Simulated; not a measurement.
# Os2P4, PBEsol: a self-consistent calculation at fixed positions

Program: an electronic-structure code (development build), plane waves with its own PAW datasets. The cell matches entry 4340965 of the Crystallography Open Database, at 1.003 times its volume per atom.

## Input

Lengths are in Å, energies in eV and positions fractional. Keys for the starting density, mixing and convergence are left out.

```yaml
crystal:
  lattice:
    - [5.08999867, 0.0, 0.0]
    - [0.0, 5.88028346, 0.0]
    - [0.0, 0.0, 2.90735502]
  atoms:
    - { symbol: Os, position: [0.0, 0.0, 0.0], spin: 2, spin_axis: [-0.37774, -0.63401, -0.67479] }
    - { symbol: Os, position: [0.5, 0.5, 0.5], spin: 2, spin_axis: [-0.98599, -0.0352, 0.16302] }
    - { symbol: P, position: [0.1614, 0.3725, 0.0] }
    - { symbol: P, position: [0.8386, 0.6275, 0.0] }
    - { symbol: P, position: [0.6614, 0.1275, 0.5] }
    - { symbol: P, position: [0.3386, 0.8725, 0.5] }
kpoints:
  mp_grid: { grid: [4, 3, 6], shift: [0.5, 0.5, 0.5] }
magnetization:
  noncollinear: true
  spin_orbit: false
scf:
  occupations: { method: fermi_dirac }
hamiltonian:
  pseudopotentials: { kind: paw }
  xc: pbesol
basis:
  ecutwfc: 420
```

## Result

- Free energy: -25465.8815 eV per cell, -4244.3136 eV per atom (its zero depends on the PAW datasets)
- Energy extrapolated to zero smearing: -25465.8807 eV per cell
- Valence electrons: 52
- k-points at the start of the run: 12
- Spin: spinor wavefunctions, with every site's spin moment under 0.01 μB

Electrons near each atom are the smooth valence density's integral over a sphere (radii in Å: Os 1.40, P 1.39). The spheres may overlap, only waves up to 11 Å⁻¹ are summed, and the values aren't ionic charges.

| Atom | Electrons |
|---|---|
| Os 1 | 15.39 |
| Os 2 | 15.39 |
| P 3 | 5.08 |
| P 4 | 5.08 |
| P 5 | 5.08 |
| P 6 | 5.08 |

Long-wave Fourier components of the smooth valence density, as its integral over the cell times exp(-iG·r), in electrons:

| h k l | d, Å | Re | Im |
|---|---|---|---|
| 1 1 0 | 3.849 | 18.5 | 0.00 |
| 1 -1 0 | 3.849 | 18.5 | 0.00 |
| 0 2 0 | 2.940 | 17.4 | 0.00 |
| 0 1 1 | 2.606 | 12.1 | 0.00 |
| 0 1 -1 | 2.606 | 12.1 | 0.00 |
| 1 2 0 | 2.546 | 3.62 | 0.00 |
| 1 -2 0 | 2.546 | -3.62 | 0.00 |
| 2 0 0 | 2.545 | 12.9 | 0.00 |
| 1 0 1 | 2.525 | 17.3 | 0.00 |
| 1 0 -1 | 2.525 | 17.3 | 0.00 |
| 2 1 0 | 2.336 | -2.12 | 0.00 |
| 2 -1 0 | 2.336 | 2.12 | 0.00 |
| 1 1 1 | 2.320 | -1.93 | 0.00 |
| 1 1 -1 | 2.320 | -1.93 | 0.00 |

This state isn't known to be the ground state.
